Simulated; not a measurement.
# Mn3ZnN, a composed functional: a self-consistent calculation at fixed positions

Program: an electronic-structure code (development build), plane waves with its own PAW datasets. The cell matches entry 1009051 of the Crystallography Open Database, at 0.976 times its volume per atom.

## Input

Lengths are in Å, energies in eV and positions fractional. Keys for the starting density, mixing and convergence are left out.

```yaml
crystal:
  lattice:
    - [3.870151, 0.0, 0.0]
    - [0.0, 3.870151, 0.0]
    - [0.0, 0.0, 3.870151]
  atoms:
    - { symbol: Mn, position: [0.0, 0.5, 0.5] }
    - { symbol: Mn, position: [0.5, 0.0, 0.5] }
    - { symbol: Mn, position: [0.5, 0.5, 0.0] }
    - { symbol: Zn, position: [0.0, 0.0, 0.0] }
    - { symbol: "N", position: [0.5, 0.5, 0.5] }
kpoints:
  mp_grid: { grid: [3, 3, 3], shift: [0, 0, 0] }
magnetization:
  spin_polarized: false
scf:
  occupations: { method: fermi_dirac }
hamiltonian:
  pseudopotentials: { kind: paw }
  xc:
    exchange: pbe
    correlation: pbe
    exx: { coeff: 0.44, omega: 0.145 }
basis:
  ecutwfc: 420
```

## Result

The hybrid ran on the mesh above. Its free energy and density were then corrected to a 5×5×5 mesh, by adding the change that a PBE run showed between the two meshes.

- Free energy: -15386.1709 eV per cell, -3077.2342 eV per atom (its zero depends on the PAW datasets)
- Valence electrons: 62
- k-points at the start of the run: 4
- Spin: not polarised

Electrons near each atom are the smooth valence density's integral over a sphere (radii in Å: Mn 1.40, Zn 1.40, N 1.02). The spheres may overlap, only waves up to 11 Å⁻¹ are summed, and the values aren't ionic charges.

| Atom | Electrons |
|---|---|
| Mn 1 | 15.03 |
| Mn 2 | 15.03 |
| Mn 3 | 15.03 |
| Zn 4 | 11.45 |
| N 5 | 5.21 |

Long-wave Fourier components of the smooth valence density, as its integral over the cell times exp(-iG·r), in electrons:

| h k l | d, Å | Re | Im |
|---|---|---|---|
| 0 0 1 | 3.870 | -6.12 | 0.00 |
| 0 1 0 | 3.870 | -6.12 | 0.00 |
| 1 0 0 | 3.870 | -6.12 | 0.00 |
| 0 1 1 | 2.737 | 1.27 | 0.00 |
| 0 1 -1 | 2.737 | 1.27 | 0.00 |
| 1 0 1 | 2.737 | 1.27 | 0.00 |
| 1 0 -1 | 2.737 | 1.27 | 0.00 |
| 1 1 0 | 2.737 | 1.27 | 0.00 |
| 1 -1 0 | 2.737 | 1.27 | 0.00 |
| 1 1 1 | 2.234 | 29.4 | 0.00 |
| 1 1 -1 | 2.234 | 29.4 | 0.00 |
| 1 -1 1 | 2.234 | 29.4 | 0.00 |
| 1 -1 -1 | 2.234 | 29.4 | 0.00 |
| 0 0 2 | 1.935 | 29.8 | 0.00 |

This state isn't known to be the ground state.
